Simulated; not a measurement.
# FeYb6Bi2, r2SCAN: a self-consistent calculation at fixed positions

Program: an electronic-structure code (development build), plane waves with its own PAW datasets. The cell is a known structure type with other elements put in, then strained and with its atoms displaced. It was generated, and needn't be a real material.

## Input

Lengths are in Å, energies in eV and positions fractional. Keys for the starting density, mixing and convergence are left out.

```yaml
crystal:
  lattice:
    - [7.970236, -0.000148, -0.00182]
    - [-3.985246, 6.895869, 0.00024]
    - [-0.000922, -0.000392, 4.044944]
  atoms:
    - { symbol: Fe, position: [0.994341, 0.990858, 0.490356] }
    - { symbol: Yb, position: [0.236634, 0.997515, 0.99562] }
    - { symbol: Yb, position: [0.771442, 0.77268, 0.006507] }
    - { symbol: Yb, position: [0.00392, 0.235635, 0.009577] }
    - { symbol: Yb, position: [0.596565, 0.996408, 0.499453] }
    - { symbol: Yb, position: [0.400027, 0.394427, 0.496617] }
    - { symbol: Yb, position: [0.002214, 0.609719, 0.495936] }
    - { symbol: Bi, position: [0.337331, 0.658293, 0.004422] }
    - { symbol: Bi, position: [0.669901, 0.334494, 0.002014] }
kpoints:
  mp_grid: { grid: [3, 3, 5], shift: [0.0, 0.0, 0.0] }
magnetization:
  spin_polarized: false
scf:
  occupations: { method: fermi_dirac, width: 0.0147 }
  lower_state_search: standard
hamiltonian:
  pseudopotentials: { kind: paw }
  xc: r2scan
basis:
  ecutwfc: 500
```

## Result

- Free energy: -112145.5687 eV per cell, -12460.6187 eV per atom (its zero depends on the PAW datasets)
- Energy extrapolated to zero smearing: -112145.5606 eV per cell
- Valence electrons: 190
- k-points at the start of the run: 23
- Spin: not polarised

Electrons near each atom are the smooth valence density's integral over a sphere (radii in Å: Fe 1.40, Yb 1.40, Bi 1.40). The spheres may overlap, only waves up to 11 Å⁻¹ are summed, and the values aren't ionic charges.

| Atom | Electrons |
|---|---|
| Fe 1 | 15.76 |
| Yb 2 | 22.20 |
| Yb 3 | 22.24 |
| Yb 4 | 22.19 |
| Yb 5 | 22.09 |
| Yb 6 | 22.10 |
| Yb 7 | 22.10 |
| Bi 8 | 13.20 |
| Bi 9 | 13.19 |

Long-wave Fourier components of the smooth valence density, as its integral over the cell times exp(-iG·r), in electrons:

| h k l | d, Å | Re | Im |
|---|---|---|---|
| 1 -1 0 | 6.901 | 15.8 | -1.28 |
| 1 0 0 | 6.901 | 14.8 | -0.51 |
| 0 1 0 | 6.896 | 16.0 | 1.71 |
| 0 0 1 | 4.045 | 7.43 | -3.60 |
| 2 -1 0 | 3.985 | -4.31 | -6.69 |
| 1 -2 0 | 3.982 | -6.65 | 5.99 |
| 1 1 0 | 3.982 | -6.30 | 9.60 |
| 1 0 -1 | 3.490 | 10.3 | 1.59 |
| 1 -1 -1 | 3.490 | 8.99 | 3.38 |
| 0 1 -1 | 3.489 | 9.87 | -1.84 |
| 1 -1 1 | 3.489 | 11.8 | 0.61 |
| 1 0 1 | 3.489 | 12.1 | -2.01 |
| 0 1 1 | 3.489 | 9.60 | -1.21 |
| 2 -2 0 | 3.450 | 12.1 | 1.47 |

This state isn't known to be the ground state.
